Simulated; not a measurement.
# Ag2Hf2S4, r2SCANh: a self-consistent calculation at fixed positions

Program: an electronic-structure code (development build), plane waves with its own PAW datasets. The cell is a known structure type with other elements put in, at an estimated volume. It was generated, and needn't be a real material.

## Input

Lengths are in Å, energies in eV and positions fractional. Keys for the starting density, mixing and convergence are left out.

```yaml
crystal:
  lattice:
    - [0.0, 5.606923, 0.0]
    - [5.606923, 0.0, 0.0]
    - [2.803462, 2.803462, -5.52624]
  atoms:
    - { symbol: Ag, position: [0.0, 0.0, 0.0] }
    - { symbol: Ag, position: [0.75, 0.25, 0.5] }
    - { symbol: Hf, position: [0.5, 0.5, 0.0] }
    - { symbol: Hf, position: [0.25, 0.75, 0.5] }
    - { symbol: S, position: [0.375, 0.3779, 0.75] }
    - { symbol: S, position: [0.6221, 0.125, 0.25] }
    - { symbol: S, position: [0.875, 0.8721, 0.75] }
    - { symbol: S, position: [0.1279, 0.625, 0.25] }
kpoints:
  mp_grid: { grid: [2, 2, 2], shift: [0, 0, 0] }
magnetization:
  spin_polarized: false
scf:
  occupations: { method: gaussian, width: 0.1452 }
hamiltonian:
  pseudopotentials: { kind: paw }
  xc: r2scanh
basis:
  ecutwfc: 500
```

## Result

The hybrid ran on the mesh above. Its free energy and density were then corrected to a 4×4×3 mesh, by adding the change that an r2SCAN run showed between the two meshes.

- Free energy: -50298.9621 eV per cell, -6287.3703 eV per atom (its zero depends on the PAW datasets)
- Valence electrons: 114
- k-points at the start of the run: 4
- Spin: not polarised

Electrons near each atom are the smooth valence density's integral over a sphere (radii in Å: Ag 1.40, Hf 1.40, S 1.32). The spheres may overlap, only waves up to 11 Å⁻¹ are summed, and the values aren't ionic charges.

| Atom | Electrons |
|---|---|
| Ag 1 | 18.26 |
| Ag 2 | 18.26 |
| Hf 3 | 24.14 |
| Hf 4 | 24.14 |
| S 5 | 5.66 |
| S 6 | 5.66 |
| S 7 | 5.66 |
| S 8 | 5.66 |

Long-wave Fourier components of the smooth valence density, as its integral over the cell times exp(-iG·r), in electrons:

| h k l | d, Å | Re | Im |
|---|---|---|---|
| 0 1 0 | 5.000 | -5.87 | 5.87 |
| 0 1 1 | 5.000 | -5.87 | -5.87 |
| 1 0 0 | 5.000 | -5.87 | -5.87 |
| 1 0 1 | 5.000 | -5.87 | 5.87 |
| 1 -1 1 | 3.221 | 62.8 | 12.0 |
| 1 -1 -1 | 3.221 | 62.8 | -12.0 |
| 1 1 0 | 3.221 | 62.8 | 12.0 |
| 1 1 2 | 3.221 | 62.8 | -12.0 |
| 0 1 2 | 3.079 | -4.66 | 4.66 |
| 1 0 2 | 3.079 | -4.66 | -4.66 |
| 0 1 -1 | 3.079 | -4.66 | -4.66 |
| 1 0 -1 | 3.079 | -4.66 | 4.66 |
| 0 2 1 | 2.804 | 47.9 | 0.00 |
| 2 0 1 | 2.804 | 47.9 | 0.00 |

This state isn't known to be the ground state.
